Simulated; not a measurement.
# Si2Mn6C2, r2SCAN: a self-consistent calculation at fixed positions

Program: an electronic-structure code (development build), plane waves with its own PAW datasets. The cell is a known structure type with other elements put in, then strained and with its atoms displaced. It was generated, and needn't be a real material.

## Input

Lengths are in Å, energies in eV and positions fractional. Keys for the starting density, mixing and convergence are left out.

```yaml
crystal:
  lattice:
    - [0.044867, 5.386183, -0.005902]
    - [5.113403, 0.044867, 0.148415]
    - [2.467851, 2.71995, -4.019457]
  atoms:
    - { symbol: Si, position: [0.74997, 0.245064, 0.503983] }
    - { symbol: Si, position: [0.263279, 0.749406, 0.490419] }
    - { symbol: Mn, position: [0.698535, 0.200797, 0.00789] }
    - { symbol: Mn, position: [0.185851, 0.281658, 0.028202] }
    - { symbol: Mn, position: [0.304662, 0.790165, 0.008711] }
    - { symbol: Mn, position: [0.795687, 0.713888, 0.990554] }
    - { symbol: C, position: [0.995612, 0.004778, 0.983963] }
    - { symbol: C, position: [0.490912, 0.485379, 0.020694] }
    - { symbol: Mn, position: [0.252613, 0.249297, 0.499829] }
    - { symbol: Mn, position: [0.736633, 0.759372, 0.511072] }
kpoints:
  mp_grid: { grid: [4, 4, 5], shift: [0.0, 0.5, 0.5] }
magnetization:
  spin_polarized: false
scf:
  occupations: { method: fermi_dirac }
  lower_state_search: "off"
hamiltonian:
  pseudopotentials: { kind: paw }
  xc: r2scan
basis:
  ecutwfc: 500
```

## Result

- Free energy: -25202.6071 eV per cell, -2520.2607 eV per atom (its zero depends on the PAW datasets)
- Energy extrapolated to zero smearing: -25202.3502 eV per cell
- Valence electrons: 106
- k-points at the start of the run: 40
- Spin: not polarised

Electrons near each atom are the smooth valence density's integral over a sphere (radii in Å: Si 1.40, Mn 1.40, C 1.06). The spheres may overlap, only waves up to 11 Å⁻¹ are summed, and the values aren't ionic charges.

| Atom | Electrons |
|---|---|
| Si 1 | 3.47 |
| Si 2 | 3.46 |
| Mn 3 | 15.49 |
| Mn 4 | 15.21 |
| Mn 5 | 15.29 |
| Mn 6 | 15.33 |
| C 7 | 4.29 |
| C 8 | 4.38 |
| Mn 9 | 15.07 |
| Mn 10 | 14.82 |

Long-wave Fourier components of the smooth valence density, as its integral over the cell times exp(-iG·r), in electrons:

| h k l | d, Å | Re | Im |
|---|---|---|---|
| 1 0 1 | 4.503 | -2.30 | 1.14 |
| 1 0 0 | 4.491 | -1.18 | 0.45 |
| 0 1 0 | 4.444 | 2.54 | -0.28 |
| 0 1 1 | 4.225 | -2.68 | 0.63 |
| 0 0 1 | 4.086 | 26.0 | -2.04 |
| 1 1 1 | 3.738 | 21.2 | -1.26 |
| 1 -1 0 | 3.674 | 21.8 | 3.50 |
| 1 1 0 | 2.813 | -17.4 | -0.98 |
| 1 -1 1 | 2.792 | -15.7 | 0.92 |
| 1 1 2 | 2.706 | -17.4 | 0.97 |
| 2 0 1 | 2.693 | -6.53 | 1.02 |
| 1 -1 -1 | 2.676 | -17.9 | -0.57 |
| 0 2 1 | 2.554 | -8.31 | -0.97 |
| 0 1 -1 | 2.462 | 3.30 | -0.37 |

This state isn't known to be the ground state.
